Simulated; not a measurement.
# O3Ge2K2, PBE: a self-consistent calculation at fixed positions

Program: an electronic-structure code (development build), plane waves with its own PAW datasets. The cell is a known structure type with other elements put in, then strained and with its atoms displaced. It was generated, and needn't be a real material.

## Input

Lengths are in Å, energies in eV and positions fractional. Keys for the starting density, mixing and convergence are left out.

```yaml
crystal:
  lattice:
    - [2.993776, 1.695003, 4.707565]
    - [-2.917419, 1.666957, 4.669764]
    - [0.013891, -3.395279, 4.70075]
  atoms:
    - { symbol: O, position: [0.998011, 0.014204, 0.544683] }
    - { symbol: O, position: [0.478885, 0.998274, 0.982043] }
    - { symbol: O, position: [0.989711, 0.482903, 0.986353] }
    - { symbol: Ge, position: [0.189527, 0.250235, 0.295511] }
    - { symbol: Ge, position: [0.78379, 0.730874, 0.773607] }
    - { symbol: K, position: [0.003356, 0.041685, 0.030114] }
    - { symbol: K, position: [0.535898, 0.466364, 0.502203] }
kpoints:
  mp_grid: { grid: [4, 4, 4], shift: [0.0, 0.0, 0.0] }
magnetization:
  spin_polarized: false
scf:
  occupations: { method: fermi_dirac }
  lower_state_search: "off"
hamiltonian:
  pseudopotentials: { kind: paw }
  xc: pbe
basis:
  ecutwfc: 420
```

## Result

- Free energy: -13369.2958 eV per cell, -1909.8994 eV per atom (its zero depends on the PAW datasets)
- Energy extrapolated to zero smearing: -13369.2958 eV per cell
- Valence electrons: 64
- k-points at the start of the run: 36
- Spin: not polarised

Electrons near each atom are the smooth valence density's integral over a sphere (radii in Å: O 0.95, Ge 1.40, K 1.40). The spheres may overlap, only waves up to 11 Å⁻¹ are summed, and the values aren't ionic charges.

| Atom | Electrons |
|---|---|
| O 1 | 5.71 |
| O 2 | 5.55 |
| O 3 | 5.73 |
| Ge 4 | 13.12 |
| Ge 5 | 13.43 |
| K 6 | 7.94 |
| K 7 | 7.87 |

Long-wave Fourier components of the smooth valence density, as its integral over the cell times exp(-iG·r), in electrons:

| h k l | d, Å | Re | Im |
|---|---|---|---|
| 1 0 0 | 4.833 | 12.4 | 1.67 |
| 0 0 1 | 4.782 | 4.02 | 1.81 |
| 0 1 0 | 4.764 | 4.02 | -4.27 |
| 1 1 1 | 4.692 | -20.1 | -3.53 |
| 1 0 1 | 4.149 | -14.1 | 0.87 |
| 0 1 1 | 4.128 | -14.4 | 3.42 |
| 1 1 0 | 4.108 | -14.1 | -6.99 |
| 1 -1 0 | 2.955 | 22.7 | -0.36 |
| 1 0 -1 | 2.949 | 22.5 | 3.52 |
| 0 1 -1 | 2.925 | 23.6 | 4.43 |
| 2 1 1 | 2.914 | 21.8 | -1.61 |
| 1 1 2 | 2.899 | 21.9 | -14.2 |
| 1 2 1 | 2.876 | 22.8 | -0.28 |
| 1 -1 -1 | 2.519 | -18.6 | 0.80 |

This state isn't known to be the ground state.
